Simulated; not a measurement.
# Ba2Fe4S6O, r2SCAN: a self-consistent calculation at fixed positions

Program: an electronic-structure code (development build), plane waves with its own PAW datasets. The cell is a crystal's, with a point defect. It was generated, and needn't be a real material.

## Input

Lengths are in Å, energies in eV and positions fractional. Keys for the starting density, mixing and convergence are left out.

```yaml
crystal:
  lattice:
    - [4.46488, 5.713901, -0.037287]
    - [4.522426, -5.758955, -0.001154]
    - [0.023134, 0.017024, -5.451988]
  atoms:
    - { symbol: Ba, position: [0.686085, 0.313218, 0.752275] }
    - { symbol: Ba, position: [0.309254, 0.689059, 0.24588] }
    - { symbol: Fe, position: [0.846083, 0.845191, 0.005671] }
    - { symbol: Fe, position: [0.154242, 0.156661, 0.497595] }
    - { symbol: Fe, position: [0.142124, 0.154505, 0.996701] }
    - { symbol: Fe, position: [0.847162, 0.840581, 0.503887] }
    - { symbol: S, position: [0.573244, 0.825684, 0.749275] }
    - { symbol: S, position: [0.424931, 0.167877, 0.243606] }
    - { symbol: S, position: [0.826747, 0.579246, 0.24929] }
    - { symbol: S, position: [0.170061, 0.412855, 0.750096] }
    - { symbol: S, position: [0.12763, 0.895021, 0.751939] }
    - { symbol: S, position: [0.884739, 0.112436, 0.24686] }
    - { symbol: O, position: [0.4401, 0.547022, 0.732968] }
kpoints:
  mp_grid: { grid: [3, 3, 4], shift: [0.5, 0.0, 0.0] }
magnetization:
  spin_polarized: false
scf:
  occupations: { method: fermi_dirac }
  lower_state_search: "off"
hamiltonian:
  pseudopotentials: { kind: paw }
  xc: r2scan
basis:
  ecutwfc: 500
```

## Result

- Free energy: -35881.6293 eV per cell, -2760.1253 eV per atom (its zero depends on the PAW datasets)
- Energy extrapolated to zero smearing: -35881.4584 eV per cell
- Valence electrons: 126
- k-points at the start of the run: 19
- Spin: not polarised

Electrons near each atom are the smooth valence density's integral over a sphere (radii in Å: Ba 1.40, Fe 1.40, S 1.32, O 0.95). The spheres may overlap, only waves up to 11 Å⁻¹ are summed, and the values aren't ionic charges.

| Atom | Electrons |
|---|---|
| Ba 1 | 7.29 |
| Ba 2 | 7.28 |
| Fe 3 | 15.68 |
| Fe 4 | 15.73 |
| Fe 5 | 15.82 |
| Fe 6 | 15.64 |
| S 7 | 5.28 |
| S 8 | 5.28 |
| S 9 | 5.32 |
| S 10 | 5.38 |
| S 11 | 5.40 |
| S 12 | 5.44 |
| O 13 | 5.53 |

Long-wave Fourier components of the smooth valence density, as its integral over the cell times exp(-iG·r), in electrons:

| h k l | d, Å | Re | Im |
|---|---|---|---|
| 0 1 0 | 7.109 | 25.6 | 1.50 |
| 1 0 0 | 7.040 | 26.6 | -1.83 |
| 1 -1 0 | 5.736 | 53.1 | 3.66 |
| 0 0 1 | 5.452 | 0.02 | 5.18 |
| 1 1 0 | 4.493 | -8.03 | -0.81 |
| 1 0 1 | 4.333 | 1.99 | -4.34 |
| 0 1 1 | 4.332 | 1.86 | -5.34 |
| 0 1 -1 | 4.320 | 0.32 | 4.54 |
| 1 0 -1 | 4.288 | 0.30 | 5.82 |
| 1 -1 1 | 3.964 | -4.26 | 5.01 |
| 1 -1 -1 | 3.939 | 3.06 | -3.35 |
| 0 2 0 | 3.555 | -20.2 | -2.88 |
| 1 -2 0 | 3.532 | 30.0 | -3.44 |
| 2 0 0 | 3.520 | -17.7 | 2.65 |

This state isn't known to be the ground state.
